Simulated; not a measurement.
# C4Si4Yb2, r2SCAN: a self-consistent calculation at fixed positions

Program: an electronic-structure code (development build), plane waves with its own PAW datasets. The cell is a known structure type with other elements put in, at an estimated volume. It was generated, and needn't be a real material.

## Input

Lengths are in Å, energies in eV and positions fractional. Keys for the starting density, mixing and convergence are left out.

```yaml
crystal:
  lattice:
    - [5.86662952, 0.0, 0.0]
    - [0.0, 5.86662952, 0.0]
    - [0.0, 0.0, 3.93168182]
  atoms:
    - { symbol: C, position: [0.1626, 0.6626, 0.5] }
    - { symbol: C, position: [0.3374, 0.1626, 0.5] }
    - { symbol: C, position: [0.8374, 0.3374, 0.5] }
    - { symbol: C, position: [0.6626, 0.8374, 0.5] }
    - { symbol: Si, position: [0.3622, 0.8622, 0.5] }
    - { symbol: Si, position: [0.1378, 0.3622, 0.5] }
    - { symbol: Si, position: [0.6378, 0.1378, 0.5] }
    - { symbol: Si, position: [0.8622, 0.6378, 0.5] }
    - { symbol: Yb, position: [0.0, 0.0, 0.0] }
    - { symbol: Yb, position: [0.5, 0.5, 0.0] }
kpoints:
  mp_grid: { grid: [3, 3, 5], shift: [0.0, 0.0, 0.0] }
magnetization:
  spin_polarized: false
scf:
  occupations: { method: gaussian, width: 0.0816 }
  lower_state_search: standard
hamiltonian:
  pseudopotentials: { kind: paw }
  xc: r2scan
basis:
  ecutwfc: 500
```

## Result

- Free energy: -31171.0054 eV per cell, -3117.1005 eV per atom (its zero depends on the PAW datasets)
- Energy extrapolated to zero smearing: -31170.9996 eV per cell
- Valence electrons: 80
- k-points at the start of the run: 9
- Spin: not polarised

Electrons near each atom are the smooth valence density's integral over a sphere (radii in Å: C 1.06, Si 1.40, Yb 1.40). The spheres may overlap, only waves up to 11 Å⁻¹ are summed, and the values aren't ionic charges.

| Atom | Electrons |
|---|---|
| C 1 | 4.39 |
| C 2 | 4.39 |
| C 3 | 4.39 |
| C 4 | 4.39 |
| Si 5 | 5.18 |
| Si 6 | 5.18 |
| Si 7 | 5.18 |
| Si 8 | 5.18 |
| Yb 9 | 22.14 |
| Yb 10 | 22.14 |

Long-wave Fourier components of the smooth valence density, as its integral over the cell times exp(-iG·r), in electrons:

| h k l | d, Å | Re | Im |
|---|---|---|---|
| 1 1 0 | 4.148 | 31.5 | 0.00 |
| 1 -1 0 | 4.148 | 31.5 | 0.00 |
| 0 0 1 | 3.932 | 18.4 | 0.00 |
| 0 2 0 | 2.933 | 27.3 | 0.00 |
| 2 0 0 | 2.933 | 27.3 | 0.00 |
| 1 1 1 | 2.854 | 36.1 | 0.00 |
| 1 1 -1 | 2.854 | 36.1 | 0.00 |
| 1 -1 1 | 2.854 | 36.1 | 0.00 |
| 1 -1 -1 | 2.854 | 36.1 | 0.00 |
| 1 2 0 | 2.624 | -4.46 | 0.00 |
| 1 -2 0 | 2.624 | 4.46 | 0.00 |
| 2 1 0 | 2.624 | 4.46 | 0.00 |
| 2 -1 0 | 2.624 | -4.46 | 0.00 |
| 0 2 1 | 2.351 | 31.4 | 0.00 |

This state isn't known to be the ground state.
